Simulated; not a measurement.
# IrNb, a composed functional: a self-consistent calculation at fixed positions

Program: an electronic-structure code (development build), plane waves with its own PAW datasets. The cell is a known structure type with other elements put in, at an estimated volume. It was generated, and needn't be a real material.

## Input

Lengths are in Å, energies in eV and positions fractional. Keys for the starting density, mixing and convergence are left out.

```yaml
crystal:
  lattice:
    - [2.852474, 0.0, 0.0]
    - [0.0, 2.852474, 0.0]
    - [0.0, 0.0, 3.82303786]
  atoms:
    - { symbol: Ir, position: [0.5, 0.5, 0.5] }
    - { symbol: Nb, position: [0.0, 0.0, 0.0] }
kpoints:
  mp_grid: { grid: [6, 6, 5], shift: [0.5, 0.5, 0.5] }
magnetization:
  spin_polarized: false
scf:
  occupations: { method: fermi_dirac }
  lower_state_search: "off"
hamiltonian:
  pseudopotentials: { kind: paw }
  xc: { exchange: { pbe: 0.65, rpw86: 0.35 }, correlation: pbe }
basis:
  ecutwfc: 420
```

## Result

- Free energy: -16529.5114 eV per cell, -8264.7557 eV per atom (its zero depends on the PAW datasets)
- Energy extrapolated to zero smearing: -16529.4800 eV per cell
- Valence electrons: 30
- k-points at the start of the run: 18
- Spin: not polarised

Electrons near each atom are the smooth valence density's integral over a sphere (radii in Å: Ir 1.40, Nb 1.40). The spheres may overlap, only waves up to 11 Å⁻¹ are summed, and the values aren't ionic charges.

| Atom | Electrons |
|---|---|
| Ir 1 | 16.20 |
| Nb 2 | 11.61 |

Long-wave Fourier components of the smooth valence density, as its integral over the cell times exp(-iG·r), in electrons:

| h k l | d, Å | Re | Im |
|---|---|---|---|
| 0 0 1 | 3.823 | -3.56 | 0.00 |
| 0 1 0 | 2.853 | -3.05 | 0.00 |
| 1 0 0 | 2.853 | -3.05 | 0.00 |
| 0 1 1 | 2.286 | 11.7 | 0.00 |
| 0 1 -1 | 2.286 | 11.7 | 0.00 |
| 1 0 1 | 2.286 | 11.7 | 0.00 |
| 1 0 -1 | 2.286 | 11.7 | 0.00 |
| 1 1 0 | 2.017 | 9.47 | 0.00 |
| 1 -1 0 | 2.017 | 9.47 | 0.00 |
| 0 0 2 | 1.911 | 8.53 | 0.00 |
| 1 1 1 | 1.784 | -1.59 | 0.00 |
| 1 1 -1 | 1.784 | -1.59 | 0.00 |
| 1 -1 1 | 1.784 | -1.59 | 0.00 |
| 1 -1 -1 | 1.784 | -1.59 | 0.00 |

This state isn't known to be the ground state.
